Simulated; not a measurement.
# S4Mo2, BLYP: a self-consistent calculation at fixed positions

Program: an electronic-structure code (development build), plane waves with its own PAW datasets. The cell is a known structure type with other elements put in, at an estimated volume. It was generated, and needn't be a real material.

## Input

Lengths are in Å, energies in eV and positions fractional. Keys for the starting density, mixing and convergence are left out.

```yaml
crystal:
  lattice:
    - [1.574887, 2.727782, 0.0]
    - [-1.574887, 2.727782, 0.0]
    - [0.0, 0.0, 12.357688]
  atoms:
    - { symbol: S, position: [0.3333, 0.3334, 0.625] }
    - { symbol: S, position: [0.6666, 0.6667, 0.125] }
    - { symbol: S, position: [0.3333, 0.3334, 0.875] }
    - { symbol: S, position: [0.6667, 0.6667, 0.375] }
    - { symbol: Mo, position: [0.3333, 0.3334, 0.25] }
    - { symbol: Mo, position: [0.6666, 0.6667, 0.75] }
kpoints:
  mp_grid: { grid: [7, 7, 2], shift: [0.0, 0.0, 0.0] }
magnetization:
  spin_polarized: false
scf:
  occupations: { method: fermi_dirac }
  lower_state_search: "off"
hamiltonian:
  pseudopotentials: { kind: paw }
  xc: blyp
basis:
  ecutwfc: 420
```

## Result

- Free energy: -13569.1934 eV per cell, -2261.5322 eV per atom (its zero depends on the PAW datasets)
- Energy extrapolated to zero smearing: -13569.1931 eV per cell
- Valence electrons: 52
- k-points at the start of the run: 50
- Spin: not polarised

Electrons near each atom are the smooth valence density's integral over a sphere (radii in Å: S 1.32, Mo 1.40). The spheres may overlap, only waves up to 11 Å⁻¹ are summed, and the values aren't ionic charges.

| Atom | Electrons |
|---|---|
| S 1 | 5.54 |
| S 2 | 5.54 |
| S 3 | 5.54 |
| S 4 | 5.54 |
| Mo 5 | 13.03 |
| Mo 6 | 13.03 |

Long-wave Fourier components of the smooth valence density, as its integral over the cell times exp(-iG·r), in electrons:

| h k l | d, Å | Re | Im |
|---|---|---|---|
| 0 0 2 | 6.179 | -23.8 | 0.00 |
| 0 0 4 | 3.089 | 4.95 | 0.00 |
| 0 1 0 | 2.728 | -11.4 | 0.00 |
| 1 0 0 | 2.728 | -11.4 | 0.00 |
| 1 1 0 | 2.728 | -11.4 | 0.00 |
| 0 1 1 | 2.664 | -6.51 | 0.00 |
| 0 1 -1 | 2.664 | 6.51 | 0.00 |
| 1 0 1 | 2.664 | -6.51 | 0.00 |
| 1 0 -1 | 2.664 | 6.51 | 0.00 |
| 1 1 1 | 2.664 | 6.51 | 0.00 |
| 1 1 -1 | 2.664 | -6.51 | 0.00 |
| 0 1 2 | 2.495 | 6.18 | 0.00 |
| 0 1 -2 | 2.495 | 6.18 | 0.00 |
| 1 0 2 | 2.495 | 6.18 | 0.00 |

This state isn't known to be the ground state.
